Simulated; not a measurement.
# Si2Pt2Lu2, PBE: a self-consistent calculation at fixed positions

Program: an electronic-structure code (development build), plane waves with its own PAW datasets. The cell is a known structure type with other elements put in, at an estimated volume. It was generated, and needn't be a real material.

## Input

Lengths are in Å, energies in eV and positions fractional. Keys for the starting density, mixing and convergence are left out.

```yaml
crystal:
  lattice:
    - [2.077615, 3.598531, 0.0]
    - [-2.077615, 3.598531, 0.0]
    - [0.0, 0.0, 7.083009]
  atoms:
    - { symbol: Si, position: [0.3333, 0.3334, 0.75] }
    - { symbol: Si, position: [0.6666, 0.6667, 0.25] }
    - { symbol: Pt, position: [0.3333, 0.3334, 0.25] }
    - { symbol: Pt, position: [0.6666, 0.6667, 0.75] }
    - { symbol: Lu, position: [0.0, 0.0, 0.0] }
    - { symbol: Lu, position: [0.0, 0.0, 0.5] }
kpoints:
  mp_grid: { grid: [5, 5, 3], shift: [0.0, 0.0, 0.0] }
magnetization:
  spin_polarized: false
scf:
  occupations: { method: fermi_dirac }
  lower_state_search: "off"
hamiltonian:
  pseudopotentials: { kind: paw }
  xc: pbe
basis:
  ecutwfc: 420
```

## Result

- Free energy: -55788.9065 eV per cell, -9298.1511 eV per atom (its zero depends on the PAW datasets)
- Energy extrapolated to zero smearing: -55788.8519 eV per cell
- Valence electrons: 94
- k-points at the start of the run: 18
- Spin: not polarised

Electrons near each atom are the smooth valence density's integral over a sphere (radii in Å: Si 1.40, Pt 1.40, Lu 1.40). The spheres may overlap, only waves up to 11 Å⁻¹ are summed, and the values aren't ionic charges.

| Atom | Electrons |
|---|---|
| Si 1 | 3.80 |
| Si 2 | 3.80 |
| Pt 3 | 17.32 |
| Pt 4 | 17.32 |
| Lu 5 | 22.97 |
| Lu 6 | 22.97 |

Long-wave Fourier components of the smooth valence density, as the integral over the cell of the density times exp(-iG·r), in electrons:

| h k l | d, Å | Re | Im |
|---|---|---|---|
| 0 1 0 | 3.599 | 23.5 | 0.00 |
| 1 0 0 | 3.599 | 23.5 | 0.00 |
| 1 1 0 | 3.599 | 23.5 | 0.00 |
| 0 0 2 | 3.542 | 9.44 | 0.00 |
| 0 1 1 | 3.208 | -17.7 | 0.01 |
| 0 1 -1 | 3.208 | 17.7 | -0.01 |
| 1 0 1 | 3.208 | -17.7 | -0.01 |
| 1 0 -1 | 3.208 | 17.7 | 0.01 |
| 1 1 1 | 3.208 | 17.7 | 0.00 |
| 1 1 -1 | 3.208 | -17.7 | 0.00 |
| 0 1 2 | 2.524 | 40.2 | 0.00 |
| 0 1 -2 | 2.524 | 40.2 | 0.00 |
| 1 0 2 | 2.524 | 40.2 | 0.00 |
| 1 0 -2 | 2.524 | 40.2 | 0.00 |

This state isn't known to be the ground state.
